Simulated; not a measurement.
# K2HgO2, PBE: a self-consistent calculation at fixed positions

Program: an electronic-structure code (development build), plane waves with its own PAW datasets. The cell is strained, with displaced atoms. It was generated, and needn't be a real material.

## Input

Lengths are in Å, energies in eV and positions fractional. Keys for the starting density, mixing and convergence are left out.

```yaml
crystal:
  lattice:
    - [-0.073985, 4.100527, -0.010963]
    - [3.989013, -0.073985, -0.017116]
    - [1.987755, 2.03264, -7.06756]
  atoms:
    - { symbol: K, position: [0.39399, 0.369569, 0.322752] }
    - { symbol: K, position: [0.634799, 0.630204, 0.675198] }
    - { symbol: Hg, position: [0.029593, 0.015412, 0.009539] }
    - { symbol: O, position: [0.196978, 0.127455, 0.717395] }
    - { symbol: O, position: [0.853794, 0.865991, 0.29706] }
kpoints:
  mp_grid: { grid: [5, 5, 3], shift: [0.0, 0.5, 0.5] }
magnetization:
  spin_polarized: false
scf:
  occupations: { method: fermi_dirac }
  lower_state_search: "off"
hamiltonian:
  pseudopotentials: { kind: paw }
  xc: pbe
basis:
  ecutwfc: 420
```

## Result

- Free energy: -18024.1132 eV per cell, -3604.8226 eV per atom (its zero depends on the PAW datasets)
- Energy extrapolated to zero smearing: -18024.1132 eV per cell
- Valence electrons: 50
- k-points at the start of the run: 38
- Spin: not polarised

Electrons near each atom are the smooth valence density's integral over a sphere (radii in Å: K 1.40, Hg 1.40, O 0.95). The spheres may overlap, only waves up to 11 Å⁻¹ are summed, and the values aren't ionic charges.

| Atom | Electrons |
|---|---|
| K 1 | 7.86 |
| K 2 | 7.87 |
| Hg 3 | 18.71 |
| O 4 | 5.52 |
| O 5 | 5.54 |

Long-wave Fourier components of the smooth valence density, as the integral over the cell of the density times exp(-iG·r), in electrons:

| h k l | d, Å | Re | Im |
|---|---|---|---|
| 0 0 1 | 7.053 | 8.09 | -0.97 |
| 1 0 1 | 3.942 | 18.5 | -4.92 |
| 1 0 0 | 3.930 | 10.6 | -2.73 |
| 0 1 1 | 3.845 | 15.9 | -2.48 |
| 0 1 0 | 3.828 | 13.4 | -1.28 |
| 0 0 2 | 3.527 | -1.98 | -0.96 |
| 1 0 2 | 3.098 | 15.0 | -2.73 |
| 1 0 -1 | 3.081 | 13.4 | -1.54 |
| 0 1 2 | 3.054 | 13.9 | -1.97 |
| 0 1 -1 | 3.028 | 14.4 | -1.06 |
| 1 -1 0 | 2.912 | 30.2 | -3.49 |
| 1 1 1 | 2.807 | 27.9 | -6.21 |
| 1 -1 -1 | 2.693 | 3.72 | 0.56 |
| 1 -1 1 | 2.689 | 6.61 | -1.30 |

This state isn't known to be the ground state.
